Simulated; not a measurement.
# Au2In4, PBEsol: a self-consistent calculation at fixed positions

Program: an electronic-structure code (development build), plane waves with its own PAW datasets. The cell is strained, with displaced atoms. It was generated, and needn't be a real material.

## Input

Lengths are in Å, energies in eV and positions fractional. Keys for the starting density, mixing and convergence are left out.

```yaml
crystal:
  lattice:
    - [-3.250281, 0.002457, 3.182487]
    - [3.256725, -0.075606, 3.188931]
    - [-0.078063, 6.55556, -0.07315]
  atoms:
    - { symbol: Au, position: [0.017246, 0.002389, 0.994385] }
    - { symbol: Au, position: [0.515084, 0.490622, 0.50602] }
    - { symbol: In, position: [0.995892, 0.491335, 0.239719] }
    - { symbol: In, position: [0.505922, 0.002346, 0.746783] }
    - { symbol: In, position: [0.004975, 0.521448, 0.751713] }
    - { symbol: In, position: [0.498713, 0.975124, 0.254179] }
kpoints:
  mp_grid: { grid: [4, 4, 3], shift: [0.5, 0.5, 0.5] }
magnetization:
  spin_polarized: false
scf:
  occupations: { method: fermi_dirac }
  lower_state_search: "off"
hamiltonian:
  pseudopotentials: { kind: paw }
  xc: pbesol
basis:
  ecutwfc: 420
```

## Result

- Free energy: -48117.2287 eV per cell, -8019.5381 eV per atom (its zero depends on the PAW datasets)
- Energy extrapolated to zero smearing: -48117.1907 eV per cell
- Valence electrons: 90
- k-points at the start of the run: 24
- Spin: not polarised

Electrons near each atom are the smooth valence density's integral over a sphere (radii in Å: Au 1.40, In 1.40). The spheres may overlap, only waves up to 11 Å⁻¹ are summed, and the values aren't ionic charges.

| Atom | Electrons |
|---|---|
| Au 1 | 18.03 |
| Au 2 | 18.00 |
| In 3 | 11.51 |
| In 4 | 11.53 |
| In 5 | 11.54 |
| In 6 | 11.50 |

Long-wave Fourier components of the smooth valence density, as its integral over the cell times exp(-iG·r), in electrons:

| h k l | d, Å | Re | Im |
|---|---|---|---|
| 0 0 1 | 6.553 | 0.33 | 1.27 |
| 0 1 0 | 4.555 | 0.01 | 1.06 |
| 1 0 0 | 4.548 | -0.02 | 0.03 |
| 0 1 -1 | 3.799 | 26.8 | 0.43 |
| 1 0 1 | 3.737 | 28.6 | -2.82 |
| 1 0 -1 | 3.735 | 28.3 | -2.78 |
| 0 1 1 | 3.684 | 26.0 | 0.67 |
| 0 0 2 | 3.276 | -7.26 | -0.84 |
| 1 -1 0 | 3.253 | -7.30 | -2.31 |
| 1 1 0 | 3.185 | -6.95 | -2.17 |
| 1 -1 1 | 2.942 | 1.88 | 1.43 |
| 1 1 -1 | 2.890 | 3.00 | -1.77 |
| 1 -1 -1 | 2.886 | -2.10 | -0.12 |
| 1 1 1 | 2.840 | -3.52 | -0.17 |

This state isn't known to be the ground state.
